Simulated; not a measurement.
# In2Tb2Au4, PBE +U: a self-consistent calculation at fixed positions

Program: an electronic-structure code (development build), plane waves with its own PAW datasets. The cell matches entry 1510429 of the Crystallography Open Database, at 0.986 times its volume per atom.

## Input

Lengths are in Å, energies in eV and positions fractional. Keys for the starting density, mixing and convergence are left out.

```yaml
crystal:
  lattice:
    - [3.4404438, 3.4404438, 6.8808876]
    - [6.8808876, 3.4404438, 3.4404438]
    - [3.4404438, 6.8808876, 3.4404438]
  atoms:
    - { symbol: In, position: [0.0, 0.0, 0.0] }
    - { symbol: In, position: [0.5, 0.5, 0.5] }
    - { symbol: Tb, position: [0.25, 0.25, 0.25], spin: 6.0 }
    - { symbol: Tb, position: [0.75, 0.75, 0.75], spin: -6.0 }
    - { symbol: Au, position: [0.125, 0.125, 0.125] }
    - { symbol: Au, position: [0.625, 0.625, 0.625] }
    - { symbol: Au, position: [0.375, 0.375, 0.375] }
    - { symbol: Au, position: [0.875, 0.875, 0.875] }
kpoints:
  mp_grid: { grid: [4, 4, 4], shift: [0.5, 0.5, 0.5] }
magnetization:
  spin_polarized: true
scf:
  occupations: { method: fermi_dirac }
hamiltonian:
  pseudopotentials: { kind: paw }
  xc: pbe
  hubbard:
    projectors: atomic
    sites: [{ species: Tb, l: f, u: 6.92, j: 0.68 }]
basis:
  ecutwfc: 420
```

## Result

- Free energy: -83684.8978 eV per cell, -10460.6122 eV per atom (its zero depends on the PAW datasets)
- Energy extrapolated to zero smearing: -83684.8357 eV per cell
- Valence electrons: 140
- k-points at the start of the run: 10
- Spin: collinear
- Total spin moment of the cell: about 0.0 μB

Electrons near each atom are the smooth valence density's integral over a sphere (radii in Å: In 1.40, Tb 1.40, Au 1.40). The spheres may overlap, only waves up to 11 Å⁻¹ are summed, and the values aren't ionic charges. The spin moments are the program's own, from other spheres that don't overlap.

| Atom | Electrons | Spin moment, μB |
|---|---|---|
| In 1 | 11.49 | 0.00 |
| In 2 | 11.49 | 0.00 |
| Tb 3 | 16.78 | 6.08 |
| Tb 4 | 16.78 | -6.08 |
| Au 5 | 17.92 | 0.00 |
| Au 6 | 17.92 | 0.00 |
| Au 7 | 17.92 | 0.00 |
| Au 8 | 17.92 | 0.00 |

Long-wave Fourier components of the smooth valence density, as its integral over the cell times exp(-iG·r), in electrons:

| h k l | d, Å | Re | Im |
|---|---|---|---|
| 0 1 1 | 3.973 | -9.03 | 0.00 |
| 1 1 0 | 3.973 | -9.03 | 0.00 |
| 2 2 2 | 3.973 | -9.02 | 0.00 |
| 1 0 1 | 3.973 | -9.03 | 0.00 |
| 1 1 2 | 3.440 | -10.1 | 0.00 |
| 1 2 1 | 3.440 | -10.1 | 0.00 |
| 2 1 1 | 3.440 | -10.1 | 0.00 |
| 2 3 3 | 2.433 | 68.6 | 0.00 |
| 3 3 2 | 2.433 | 68.6 | 0.00 |
| 0 1 -1 | 2.433 | 68.6 | 0.00 |
| 1 0 -1 | 2.433 | 68.6 | 0.00 |
| 3 2 3 | 2.433 | 68.6 | 0.00 |
| 1 -1 0 | 2.433 | 68.6 | 0.00 |
| 3 3 4 | 2.075 | -5.89 | 0.00 |

This state isn't known to be the ground state. An open f shell has many self-consistent states, and a run often ends in a higher one.
